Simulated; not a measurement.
# Fe2LuSi2, PBE with spin-orbit coupling: a self-consistent calculation at fixed positions

Program: an electronic-structure code (development build), plane waves with its own PAW datasets. The cell is a known structure type with other elements put in, then strained and with its atoms displaced. It was generated, and needn't be a real material.

## Input

Lengths are in Å, energies in eV and positions fractional. Keys for the starting density, mixing and convergence are left out.

```yaml
crystal:
  lattice:
    - [0.002184, 3.855646, 0.081888]
    - [3.886913, 0.002184, -0.031324]
    - [1.986122, 1.82023, -5.190019]
  atoms:
    - { symbol: Fe, position: [0.768364, 0.228436, 0.504088], spin: 4, spin_axis: [-0.16459, 0.16048, -0.97322] }
    - { symbol: Fe, position: [0.230754, 0.695495, 0.504823], spin: 4, spin_axis: [-0.16459, 0.16048, -0.97322] }
    - { symbol: Lu, position: [0.05116, 0.977278, 0.974647] }
    - { symbol: Si, position: [0.332318, 0.376018, 0.223663] }
    - { symbol: Si, position: [0.606598, 0.59976, 0.693642] }
kpoints:
  mp_grid: { grid: [5, 5, 4], shift: [0.0, 0.5, 0.5] }
magnetization:
  noncollinear: true
  spin_orbit: true
scf:
  occupations: { method: fermi_dirac }
hamiltonian:
  pseudopotentials: { kind: paw_fr }
  xc: pbe
basis:
  ecutwfc: 420
```

## Result

- Free energy: -24984.3577 eV per cell, -4996.8715 eV per atom (its zero depends on the PAW datasets)
- Energy extrapolated to zero smearing: -24984.2824 eV per cell
- Valence electrons: 65
- k-points at the start of the run: 100
- Spin: spinor wavefunctions
- Total spin moment of the cell: about (-0.3, 0.3, -1.6) μB

Electrons near each atom are the smooth valence density's integral over a sphere (radii in Å: Fe 1.40, Lu 1.40, Si 1.40). The spheres may overlap, only waves up to 11 Å⁻¹ are summed, and the values aren't ionic charges. The spin moments are the program's own, under a smooth weight round each atom that overlaps its neighbours', so an atom can show some of a neighbour's spin and they needn't add up to the total.

| Atom | Electrons | Spin moment (x, y, z), μB |
|---|---|---|
| Fe 1 | 16.18 | -0.14, 0.15, -0.85 |
| Fe 2 | 16.22 | -0.13, 0.12, -0.78 |
| Lu 3 | 22.88 | 0.00, 0.00, 0.01 |
| Si 4 | 3.64 | 0.00, 0.00, 0.01 |
| Si 5 | 4.30 | 0.00, 0.00, -0.02 |

Long-wave Fourier components of the smooth valence density, as its integral over the cell times exp(-iG·r), in electrons:

| h k l | d, Å | Re | Im |
|---|---|---|---|
| 0 0 1 | 5.211 | -7.63 | 4.12 |
| 1 0 0 | 3.664 | 18.9 | -6.49 |
| 0 1 1 | 3.661 | 18.9 | 5.54 |
| 0 1 0 | 3.623 | 13.6 | 1.89 |
| 1 0 1 | 3.566 | 13.6 | -4.02 |
| 1 1 1 | 2.739 | -3.12 | -3.93 |
| 1 -1 0 | 2.734 | -5.03 | -1.93 |
| 1 0 -1 | 2.636 | 12.6 | -7.46 |
| 0 1 2 | 2.611 | 13.0 | 7.32 |
| 0 0 2 | 2.606 | 34.6 | 2.97 |
| 0 1 -1 | 2.570 | 18.5 | 0.15 |
| 1 0 2 | 2.528 | 18.3 | 0.48 |
| 1 -1 -1 | 2.463 | 31.5 | -12.9 |
| 1 1 0 | 2.443 | 33.6 | 1.98 |

This state isn't known to be the ground state.
